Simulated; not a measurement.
# NiMn3N, a composed functional: a self-consistent calculation at fixed positions

Program: an electronic-structure code (development build), plane waves with its own PAW datasets. The cell is a known structure type with other elements put in, then strained and with its atoms displaced. It was generated, and needn't be a real material.

## Input

Lengths are in Å, energies in eV and positions fractional. Keys for the starting density, mixing and convergence are left out.

```yaml
crystal:
  lattice:
    - [3.790065, 0.002912, 0.002201]
    - [0.002912, 3.798848, 0.00111]
    - [0.002201, 0.00111, 3.795885]
  atoms:
    - { symbol: Ni, position: [0.95351, 0.98131, 0.982257], spin: 2.0 }
    - { symbol: Mn, position: [0.032841, 0.465826, 0.523538], spin: -4.5 }
    - { symbol: Mn, position: [0.525732, 0.990375, 0.524404], spin: 4.5 }
    - { symbol: Mn, position: [0.524657, 0.507004, 0.021287], spin: -4.5 }
    - { symbol: "N", position: [0.500038, 0.517095, 0.465281], spin: 0.0 }
kpoints:
  mp_grid: { grid: [5, 5, 5], shift: [0, 0, 0] }
magnetization:
  spin_polarized: true
scf:
  occupations: { method: fermi_dirac }
hamiltonian:
  pseudopotentials: { kind: paw }
  xc:
    exchange: hjs_pbesol
    correlation: pbesol
    exx: { coeff: 0.313, omega: 0.192 }
basis:
  ecutwfc: 420
```

## Result

- Free energy: -17831.3787 eV per cell, -3566.2757 eV per atom (its zero depends on the PAW datasets)
- Energy extrapolated to zero smearing: -17831.3524 eV per cell
- Valence electrons: 68
- k-points at the start of the run: 63
- Spin: collinear
- Total spin moment of the cell: about -3.8 μB

Electrons near each atom are the smooth valence density's integral over a sphere (radii in Å: Ni 1.38, Mn 1.40, N 1.02). The spheres may overlap, only waves up to 11 Å⁻¹ are summed, and the values aren't ionic charges. The spin moments are the program's own, from other spheres that don't overlap.

| Atom | Electrons | Spin moment, μB |
|---|---|---|
| Ni 1 | 17.93 | -0.28 |
| Mn 2 | 15.15 | -3.20 |
| Mn 3 | 15.16 | 3.21 |
| Mn 4 | 15.40 | -2.94 |
| N 5 | 5.54 | 0.04 |

Long-wave Fourier components of the smooth valence density, as the integral over the cell of the density times exp(-iG·r), in electrons:

| h k l | d, Å | Re | Im |
|---|---|---|---|
| 0 1 0 | 3.799 | -0.34 | 0.93 |
| 0 0 1 | 3.796 | -0.32 | 2.79 |
| 1 0 0 | 3.790 | -1.10 | 5.67 |
| 0 1 1 | 2.686 | 6.20 | 6.58 |
| 1 1 0 | 2.685 | 5.16 | 3.82 |
| 0 1 -1 | 2.684 | 5.86 | -0.48 |
| 1 0 1 | 2.684 | 5.78 | 8.97 |
| 1 -1 0 | 2.681 | 7.20 | 7.63 |
| 1 0 -1 | 2.680 | 6.14 | 2.33 |
| 1 1 1 | 2.193 | 31.1 | -0.53 |
| 1 1 -1 | 2.191 | 32.9 | 5.28 |
| 1 -1 1 | 2.190 | 30.9 | -7.00 |
| 1 -1 -1 | 2.189 | 33.0 | -1.59 |
| 0 2 0 | 1.899 | 32.3 | 5.12 |

This state isn't known to be the ground state.
